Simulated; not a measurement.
# Sr2Ti2S2O5, PBE: a self-consistent calculation at fixed positions

Program: an electronic-structure code (development build), plane waves with its own PAW datasets. The cell is a known structure type with other elements put in, then strained and with its atoms displaced. It was generated, and needn't be a real material.

## Input

Lengths are in Å, energies in eV and positions fractional. Keys for the starting density, mixing and convergence are left out.

```yaml
crystal:
  lattice:
    - [0.092309, 3.950653, 0.034778]
    - [3.913288, 0.092309, -0.042643]
    - [2.130973, 1.916945, -11.694902]
  atoms:
    - { symbol: Sr, position: [0.333262, 0.319328, 0.335672] }
    - { symbol: Sr, position: [0.668792, 0.662321, 0.664155] }
    - { symbol: Ti, position: [0.067252, 0.071305, 0.838372] }
    - { symbol: Ti, position: [0.916558, 0.921748, 0.158386] }
    - { symbol: S, position: [0.217229, 0.208036, 0.599796] }
    - { symbol: S, position: [0.80861, 0.779764, 0.415597] }
    - { symbol: O, position: [0.604239, 0.105343, 0.800012] }
    - { symbol: O, position: [0.091945, 0.603718, 0.806095] }
    - { symbol: O, position: [0.408814, 0.887303, 0.201438] }
    - { symbol: O, position: [0.902201, 0.376597, 0.202303] }
    - { symbol: O, position: [0.994899, 0.997234, 0.005403] }
kpoints:
  mp_grid: { grid: [5, 5, 2], shift: [0.5, 0.5, 0.0] }
magnetization:
  spin_polarized: false
scf:
  occupations: { method: fermi_dirac }
  lower_state_search: "off"
hamiltonian:
  pseudopotentials: { kind: paw }
  xc: pbe
basis:
  ecutwfc: 420
```

## Result

- Free energy: -16742.2149 eV per cell, -1522.0195 eV per atom (its zero depends on the PAW datasets)
- Energy extrapolated to zero smearing: -16742.0887 eV per cell
- Valence electrons: 86
- k-points at the start of the run: 26
- Spin: not polarised

Electrons near each atom are the smooth valence density's integral over a sphere (radii in Å: Sr 1.40, Ti 1.40, S 1.32, O 0.95). The spheres may overlap, only waves up to 11 Å⁻¹ are summed, and the values aren't ionic charges.

| Atom | Electrons |
|---|---|
| Sr 1 | 8.19 |
| Sr 2 | 8.22 |
| Ti 3 | 11.42 |
| Ti 4 | 11.65 |
| S 5 | 5.26 |
| S 6 | 5.22 |
| O 7 | 5.65 |
| O 8 | 5.66 |
| O 9 | 5.65 |
| O 10 | 5.66 |
| O 11 | 5.67 |

Long-wave Fourier components of the smooth valence density, as its integral over the cell times exp(-iG·r), in electrons:

| h k l | d, Å | Re | Im |
|---|---|---|---|
| 0 0 1 | 11.687 | 6.46 | 0.26 |
| 0 0 2 | 5.844 | -24.5 | -0.42 |
| 1 0 0 | 3.904 | 16.3 | 1.32 |
| 0 0 3 | 3.896 | -15.0 | -0.42 |
| 1 0 1 | 3.880 | 15.7 | 0.95 |
| 0 1 1 | 3.870 | 15.6 | -0.19 |
| 0 1 0 | 3.842 | 16.1 | -0.14 |
| 1 0 -1 | 3.547 | 12.7 | 0.26 |
| 0 1 2 | 3.526 | 10.5 | 0.70 |
| 1 0 2 | 3.495 | 11.5 | 0.62 |
| 0 1 -1 | 3.463 | 12.6 | 0.73 |
| 1 0 -2 | 3.044 | -6.57 | -0.71 |
| 0 1 3 | 3.033 | -6.99 | -2.15 |
| 1 0 3 | 2.989 | -7.10 | -2.45 |

This state isn't known to be the ground state.
